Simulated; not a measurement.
# RbNbO3, a composed functional: a self-consistent calculation at fixed positions

Program: an electronic-structure code (development build), plane waves with its own PAW datasets. The cell is strained, with displaced atoms. It was generated, and needn't be a real material.

## Input

Lengths are in Å, energies in eV and positions fractional. Keys for the starting density, mixing and convergence are left out.

```yaml
crystal:
  lattice:
    - [4.075037, -0.023207, -0.088121]
    - [-0.023207, 4.085193, -0.051384]
    - [-0.094858, -0.055312, 4.475279]
  atoms:
    - { symbol: Rb, position: [0.997946, 0.998269, 0.000803] }
    - { symbol: Nb, position: [0.491976, 0.514528, 0.538214] }
    - { symbol: O, position: [0.497157, 0.494685, 0.956082] }
    - { symbol: O, position: [0.498437, 0.001414, 0.46946] }
    - { symbol: O, position: [0.004946, 0.494107, 0.485203] }
kpoints:
  mp_grid: { grid: [5, 5, 4], shift: [0.5, 0.0, 0.0] }
magnetization:
  spin_polarized: false
scf:
  occupations: { method: cold, width: 0.0293 }
  lower_state_search: "off"
hamiltonian:
  pseudopotentials: { kind: paw }
  xc:
    exchange: { pbe: { weight: 1.0, kappa: 1.113, mu: 0.1062 } }
    correlation: pbe
basis:
  ecutwfc: 420
```

## Result

- Free energy: -9356.0483 eV per cell, -1871.2097 eV per atom (its zero depends on the PAW datasets)
- Energy extrapolated to zero smearing: -9356.0483 eV per cell
- Valence electrons: 40
- k-points at the start of the run: 51
- Spin: not polarised

Electrons near each atom are the smooth valence density's integral over a sphere (radii in Å: Rb 1.40, Nb 1.40, O 0.95). The spheres may overlap, only waves up to 11 Å⁻¹ are summed, and the values aren't ionic charges.

| Atom | Electrons |
|---|---|
| Rb 1 | 7.52 |
| Nb 2 | 11.70 |
| O 3 | 5.64 |
| O 4 | 5.65 |
| O 5 | 5.66 |

Long-wave Fourier components of the smooth valence density, as the integral over the cell of the density times exp(-iG·r), in electrons:

| h k l | d, Å | Re | Im |
|---|---|---|---|
| 0 0 1 | 4.471 | -8.17 | 2.13 |
| 0 1 0 | 4.084 | -7.97 | 0.44 |
| 1 0 0 | 4.072 | -8.00 | -0.68 |
| 1 0 -1 | 3.077 | 6.32 | 3.01 |
| 0 1 -1 | 3.054 | 6.57 | 2.87 |
| 0 1 1 | 2.978 | 6.10 | -3.78 |
| 1 0 1 | 2.948 | 6.11 | -1.90 |
| 1 -1 0 | 2.901 | 5.87 | 1.09 |
| 1 1 0 | 2.866 | 5.80 | 0.03 |
| 1 1 -1 | 2.467 | 9.26 | -2.93 |
| 1 -1 -1 | 2.448 | 9.36 | -4.35 |
| 1 -1 1 | 2.420 | 8.94 | 2.37 |
| 1 1 1 | 2.362 | 8.77 | 3.71 |
| 0 0 2 | 2.236 | 16.0 | 1.68 |

This state isn't known to be the ground state.
